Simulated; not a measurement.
# Lu3Pd3Tl3, a composed functional: a self-consistent calculation at fixed positions

Program: an electronic-structure code (development build), plane waves with its own PAW datasets. The cell is a known structure type with other elements put in, at an estimated volume. It was generated, and needn't be a real material.

## Input

Lengths are in Å, energies in eV and positions fractional. Keys for the starting density, mixing and convergence are left out.

```yaml
crystal:
  lattice:
    - [7.537589, 0.0, 0.0]
    - [-3.768795, 6.527744, 0.0]
    - [0.0, 0.0, 3.718944]
  atoms:
    - { symbol: Lu, position: [0.585, 0.0, 0.5] }
    - { symbol: Lu, position: [0.415, 0.415, 0.5] }
    - { symbol: Lu, position: [0.0, 0.585, 0.5] }
    - { symbol: Pd, position: [0.0, 0.0, 0.5] }
    - { symbol: Tl, position: [0.245, 0.0, 0.0] }
    - { symbol: Tl, position: [0.755, 0.755, 0.0] }
    - { symbol: Tl, position: [0.0, 0.245, 0.0] }
    - { symbol: Pd, position: [0.3333, 0.6667, 0.0] }
    - { symbol: Pd, position: [0.6667, 0.3333, 0.0] }
kpoints:
  mp_grid: { grid: [2, 2, 3], shift: [0, 0, 0] }
magnetization:
  spin_polarized: false
scf:
  occupations: { method: fermi_dirac, width: 0.0204 }
hamiltonian:
  pseudopotentials: { kind: paw }
  xc:
    exchange: hjs_pbesol
    correlation: pbesol
    exx: { coeff: 0.303, omega: 0.178 }
basis:
  ecutwfc: 420
```

## Result

The hybrid ran on the mesh above. Its free energy and density were then corrected to a 3×3×5 mesh, by adding the change that a PBEsol run showed between the two meshes.

- Free energy: -98787.4845 eV per cell, -10976.3872 eV per atom (its zero depends on the PAW datasets)
- Valence electrons: 168
- k-points at the start of the run: 6
- Spin: not polarised

Electrons near each atom are the smooth valence density's integral over a sphere (radii in Å: Lu 1.40, Pd 1.40, Tl 1.40). The spheres may overlap, only waves up to 11 Å⁻¹ are summed, and the values aren't ionic charges.

| Atom | Electrons |
|---|---|
| Lu 1 | 22.81 |
| Lu 2 | 22.81 |
| Lu 3 | 22.81 |
| Pd 4 | 17.76 |
| Tl 5 | 11.57 |
| Tl 6 | 11.58 |
| Tl 7 | 11.57 |
| Pd 8 | 17.47 |
| Pd 9 | 17.47 |

Long-wave Fourier components of the smooth valence density, as its integral over the cell times exp(-iG·r), in electrons:

| h k l | d, Å | Re | Im |
|---|---|---|---|
| 1 -1 0 | 6.528 | -4.42 | 0.00 |
| 0 1 0 | 6.528 | -4.41 | 0.00 |
| 1 0 0 | 6.528 | -4.41 | 0.00 |
| 1 -2 0 | 3.769 | 8.91 | 19.8 |
| 2 -1 0 | 3.769 | 8.91 | -19.8 |
| 1 1 0 | 3.769 | 8.91 | 19.8 |
| 0 0 1 | 3.719 | -18.4 | 0.00 |
| 2 -2 0 | 3.264 | 27.7 | 0.00 |
| 0 2 0 | 3.264 | 27.7 | 0.00 |
| 2 0 0 | 3.264 | 27.7 | 0.00 |
| 1 -1 1 | 3.231 | -4.05 | 0.00 |
| 1 -1 -1 | 3.231 | -4.05 | 0.00 |
| 0 1 1 | 3.231 | -4.04 | 0.00 |
| 0 1 -1 | 3.231 | -4.04 | 0.00 |

This state isn't known to be the ground state.
